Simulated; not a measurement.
# CrF3K, r2SCAN: a self-consistent calculation at fixed positions

Program: an electronic-structure code (development build), plane waves with its own PAW datasets. The cell is a known structure type with other elements put in, at an estimated volume. It was generated, and needn't be a real material.

## Input

Lengths are in Å, energies in eV and positions fractional. Keys for the starting density, mixing and convergence are left out.

```yaml
crystal:
  lattice:
    - [4.3431037, 0.0, 0.0]
    - [0.0, 4.3431037, 0.0]
    - [0.0, 0.0, 4.3431037]
  atoms:
    - { symbol: Cr, position: [0.0, 0.0, 0.0], spin: 4.0 }
    - { symbol: F, position: [0.5, 0.0, 0.0] }
    - { symbol: F, position: [0.0, 0.5, 0.0] }
    - { symbol: F, position: [0.0, 0.0, 0.5] }
    - { symbol: K, position: [0.5, 0.5, 0.5] }
kpoints:
  mp_grid: { grid: [4, 4, 4], shift: [0.0, 0.0, 0.0] }
magnetization:
  spin_polarized: true
scf:
  occupations: { method: fermi_dirac }
hamiltonian:
  pseudopotentials: { kind: paw }
  xc: r2scan
basis:
  ecutwfc: 500
```

## Result

- Free energy: -7359.7322 eV per cell, -1471.9464 eV per atom (its zero depends on the PAW datasets)
- Energy extrapolated to zero smearing: -7359.7055 eV per cell
- Valence electrons: 44
- k-points at the start of the run: 10
- Spin: collinear
- Total spin moment of the cell: about 4.0 μB

Electrons near each atom are the smooth valence density's integral over a sphere (radii in Å: Cr 1.40, F 0.96, K 1.40). The spheres may overlap, only waves up to 11 Å⁻¹ are summed, and the values aren't ionic charges. The spin moments are the program's own, from other spheres that don't overlap.

| Atom | Electrons | Spin moment, μB |
|---|---|---|
| Cr 1 | 12.93 | 3.36 |
| F 2 | 6.71 | 0.01 |
| F 3 | 6.71 | 0.01 |
| F 4 | 6.71 | 0.01 |
| K 5 | 7.79 | 0.00 |

Long-wave Fourier components of the smooth valence density, as its integral over the cell times exp(-iG·r), in electrons:

| h k l | d, Å | Re | Im |
|---|---|---|---|
| 0 0 1 | 4.343 | 11.0 | 0.00 |
| 0 1 0 | 4.343 | 11.0 | 0.00 |
| 1 0 0 | 4.343 | 11.0 | 0.00 |
| 0 1 1 | 3.071 | 9.01 | 0.00 |
| 0 1 -1 | 3.071 | 9.01 | 0.00 |
| 1 0 1 | 3.071 | 9.01 | 0.00 |
| 1 0 -1 | 3.071 | 9.01 | 0.00 |
| 1 1 0 | 3.071 | 9.01 | 0.00 |
| 1 -1 0 | 3.071 | 9.01 | 0.00 |
| 1 1 1 | 2.507 | -10.7 | 0.00 |
| 1 1 -1 | 2.507 | -10.7 | 0.00 |
| 1 -1 1 | 2.507 | -10.7 | 0.00 |
| 1 -1 -1 | 2.507 | -10.7 | 0.00 |
| 0 0 2 | 2.172 | 23.8 | 0.00 |

This state isn't known to be the ground state.
